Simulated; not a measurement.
# O2, PBE: a self-consistent calculation at fixed positions

Program: an electronic-structure code (development build), plane waves with its own PAW datasets. The system is an isolated atom, molecule or cluster in a periodic box.

## Input

Lengths are in Å, energies in eV and positions fractional. Keys for the starting density, mixing and convergence are left out.

```yaml
crystal:
  lattice:
    - [10.112337, 0.0, 0.0]
    - [0.0, 9.848765, 0.0]
    - [0.0, 0.0, 10.196917]
  atoms:
    - { symbol: O, position: [0.488698, 0.866164, 0.830781] }
    - { symbol: O, position: [0.584627, 0.886374, 0.743209] }
kpoints:
  mp_grid: { grid: [1, 1, 1], shift: [0.0, 0.0, 0.0] }
magnetization:
  spin_polarized: false
scf:
  occupations: { method: fermi_dirac }
  lower_state_search: "off"
hamiltonian:
  pseudopotentials: { kind: paw }
  xc: pbe
basis:
  ecutwfc: 420
```

## Result

- Free energy: -1128.7262 eV per cell, -564.3631 eV per atom (its zero depends on the PAW datasets)
- Energy extrapolated to zero smearing: -1128.5876 eV per cell
- Valence electrons: 12
- k-points at the start of the run: 1
- Spin: not polarised

Electrons near each atom are the smooth valence density's integral over a sphere (radii in Å: O 0.95). The spheres may overlap, only waves up to 11 Å⁻¹ are summed, and the values aren't ionic charges.

| Atom | Electrons |
|---|---|
| O 1 | 5.54 |
| O 2 | 5.54 |

Long-wave Fourier components of the smooth valence density, as its integral over the cell times exp(-iG·r), in electrons:

| h k l | d, Å | Re | Im |
|---|---|---|---|
| 0 0 1 | 10.197 | 2.57 | 10.9 |
| 1 0 0 | 10.112 | -10.8 | 2.53 |
| 0 1 0 | 9.849 | 8.23 | 8.10 |
| 1 0 1 | 7.180 | -5.01 | -10.0 |
| 1 0 -1 | 7.180 | -0.02 | 9.40 |
| 0 1 1 | 7.084 | -5.68 | 9.36 |
| 0 1 -1 | 7.084 | 8.95 | -5.62 |
| 1 1 0 | 7.056 | -8.93 | -5.44 |
| 1 -1 0 | 7.056 | -5.81 | 9.20 |
| 1 1 1 | 5.802 | 3.34 | -10.3 |
| 1 1 -1 | 5.802 | -6.10 | 6.17 |
| 1 -1 1 | 5.802 | -10.2 | -3.51 |
| 1 -1 -1 | 5.802 | 6.61 | 6.74 |
| 0 0 2 | 5.098 | -8.01 | 4.02 |

This state isn't known to be the ground state.
